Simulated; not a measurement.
# Al2Na2Si2, PBE: a self-consistent calculation at fixed positions

Program: an electronic-structure code (development build), plane waves with its own PAW datasets. The cell is a crystal's, with a point defect. It was generated, and needn't be a real material.

## Input

Lengths are in Å, energies in eV and positions fractional. Keys for the starting density, mixing and convergence are left out.

```yaml
crystal:
  lattice:
    - [4.071778, -0.013211, 0.020392]
    - [-0.013211, 4.101141, -0.016888]
    - [0.036389, -0.030138, 7.370545]
  atoms:
    - { symbol: Al, position: [0.756985, 0.251024, 0.028853] }
    - { symbol: Na, position: [0.237274, 0.732633, 0.980816] }
    - { symbol: Si, position: [0.276961, 0.299087, 0.215496] }
    - { symbol: Si, position: [0.73389, 0.758507, 0.76078] }
    - { symbol: Al, position: [0.241715, 0.270775, 0.575815] }
    - { symbol: Na, position: [0.709387, 0.768685, 0.393424] }
kpoints:
  mp_grid: { grid: [5, 5, 3], shift: [0.5, 0.5, 0.5] }
magnetization:
  spin_polarized: false
scf:
  occupations: { method: fermi_dirac }
  lower_state_search: "off"
hamiltonian:
  pseudopotentials: { kind: paw }
  xc: pbe
basis:
  ecutwfc: 420
```

## Result

- Free energy: -5317.0792 eV per cell, -886.1799 eV per atom (its zero depends on the PAW datasets)
- Energy extrapolated to zero smearing: -5317.0368 eV per cell
- Valence electrons: 32
- k-points at the start of the run: 38
- Spin: not polarised

Electrons near each atom are the smooth valence density's integral over a sphere (radii in Å: Al 1.40, Na 1.40, Si 1.40). The spheres may overlap, only waves up to 11 Å⁻¹ are summed, and the values aren't ionic charges.

| Atom | Electrons |
|---|---|
| Al 1 | 2.09 |
| Na 2 | 8.67 |
| Si 3 | 3.33 |
| Si 4 | 3.02 |
| Al 5 | 1.70 |
| Na 6 | 8.38 |

Long-wave Fourier components of the smooth valence density, as the integral over the cell of the density times exp(-iG·r), in electrons:

| h k l | d, Å | Re | Im |
|---|---|---|---|
| 0 0 1 | 7.370 | 2.94 | -3.50 |
| 0 1 0 | 4.101 | -0.64 | 12.4 |
| 1 0 0 | 4.072 | -1.75 | -0.22 |
| 0 0 2 | 3.685 | 6.69 | 7.02 |
| 0 1 -1 | 3.596 | -2.00 | 1.15 |
| 1 0 1 | 3.579 | 4.31 | -9.72 |
| 0 1 1 | 3.571 | -0.86 | 1.02 |
| 1 0 -1 | 3.549 | -0.55 | -12.4 |
| 1 -1 0 | 2.899 | 1.38 | 2.92 |
| 1 1 0 | 2.880 | -1.75 | 0.73 |
| 0 1 -2 | 2.752 | 8.16 | 6.44 |
| 1 0 2 | 2.746 | -4.72 | -6.08 |
| 0 1 2 | 2.730 | -8.77 | 7.88 |
| 1 0 -2 | 2.719 | 5.35 | -3.26 |

This state isn't known to be the ground state.
